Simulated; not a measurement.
# Mn5Rh10Sn5, PBE: a self-consistent calculation at fixed positions

Program: an electronic-structure code (development build), plane waves with its own PAW datasets. The cell is a slab in vacuum. It was generated, and needn't be a real material.

## Input

Lengths are in Å, energies in eV and positions fractional. Keys for the starting density, mixing and convergence are left out.

```yaml
crystal:
  lattice:
    - [4.298123, 0.0, 0.0]
    - [2.027556, -3.7582, 0.0]
    - [0.0, 0.0, 28.234655]
  atoms:
    - { symbol: Mn, position: [0.246256, 0.183067, 0.076485] }
    - { symbol: Mn, position: [0.580495, 0.48974, 0.21473] }
    - { symbol: Mn, position: [0.916365, 0.917563, 0.34069] }
    - { symbol: Mn, position: [0.228263, 0.157568, 0.468548] }
    - { symbol: Mn, position: [0.48842, 0.586196, 0.609325] }
    - { symbol: Rh, position: [0.615016, 0.481236, 0.113995] }
    - { symbol: Rh, position: [0.810997, 0.912066, 0.237798] }
    - { symbol: Rh, position: [0.233214, 0.152664, 0.371832] }
    - { symbol: Rh, position: [0.599698, 0.500975, 0.494584] }
    - { symbol: Rh, position: [0.949531, 0.832083, 0.632055] }
    - { symbol: Rh, position: [0.84163, 0.86145, 0.044003] }
    - { symbol: Rh, position: [0.250623, 0.230597, 0.179656] }
    - { symbol: Rh, position: [0.518819, 0.546584, 0.307779] }
    - { symbol: Rh, position: [0.86959, 0.894463, 0.42822] }
    - { symbol: Rh, position: [0.258873, 0.146214, 0.5694] }
    - { symbol: Sn, position: [0.524168, 0.516406, 0.014183] }
    - { symbol: Sn, position: [0.861142, 0.82987, 0.146566] }
    - { symbol: Sn, position: [0.297844, 0.155306, 0.278763] }
    - { symbol: Sn, position: [0.574834, 0.53392, 0.399951] }
    - { symbol: Sn, position: [0.857385, 0.963736, 0.529639] }
kpoints:
  mp_grid: { grid: [5, 5, 1], shift: [0.5, 0.5, 0.0] }
magnetization:
  spin_polarized: false
scf:
  occupations: { method: fermi_dirac }
  lower_state_search: "off"
hamiltonian:
  pseudopotentials: { kind: paw }
  xc: pbe
basis:
  ecutwfc: 420
```

## Result

- Free energy: -113634.2030 eV per cell, -5681.7102 eV per atom (its zero depends on the PAW datasets)
- Energy extrapolated to zero smearing: -113633.4892 eV per cell
- Valence electrons: 315
- k-points at the start of the run: 13
- Spin: not polarised

Electrons near each atom are the smooth valence density's integral over a sphere (radii in Å: Mn 1.40, Rh 1.40, Sn 1.40). The spheres may overlap, only waves up to 11 Å⁻¹ are summed, and the values aren't ionic charges.

| Atom | Electrons |
|---|---|
| Mn 1 | 14.43 |
| Mn 2 | 14.83 |
| Mn 3 | 14.93 |
| Mn 4 | 14.59 |
| Mn 5 | 14.66 |
| Rh 6 | 16.44 |
| Rh 7 | 16.71 |
| Rh 8 | 16.68 |
| Rh 9 | 16.56 |
| Rh 10 | 16.13 |
| Rh 11 | 16.35 |
| Rh 12 | 16.51 |
| Rh 13 | 16.65 |
| Rh 14 | 16.53 |
| Rh 15 | 16.33 |
| Sn 16 | 12.32 |
| Sn 17 | 12.74 |
| Sn 18 | 12.90 |
| Sn 19 | 12.78 |
| Sn 20 | 12.74 |

Long-wave Fourier components of the smooth valence density, as its integral over the cell times exp(-iG·r), in electrons:

| h k l | d, Å | Re | Im |
|---|---|---|---|
| 0 0 1 | 28.235 | -61.9 | -123 |
| 0 0 2 | 14.117 | 31.8 | -44.5 |
| 0 0 3 | 9.412 | 0.43 | -3.96 |
| 0 0 4 | 7.059 | -14.7 | -25.8 |
| 0 0 5 | 5.647 | 21.4 | -20.8 |
| 0 0 6 | 4.706 | -2.04 | -2.52 |
| 0 0 7 | 4.034 | -17.4 | -26.3 |
| 1 0 0 | 3.783 | -18.2 | 13.8 |
| 0 1 0 | 3.758 | 14.3 | 0.47 |
| 1 0 1 | 3.749 | 3.43 | 23.6 |
| 1 0 -1 | 3.749 | -15.0 | -4.47 |
| 0 1 1 | 3.725 | -34.1 | -4.24 |
| 0 1 -1 | 3.725 | -5.69 | 3.74 |
| 1 1 0 | 3.679 | 13.0 | 6.08 |

This state isn't known to be the ground state.
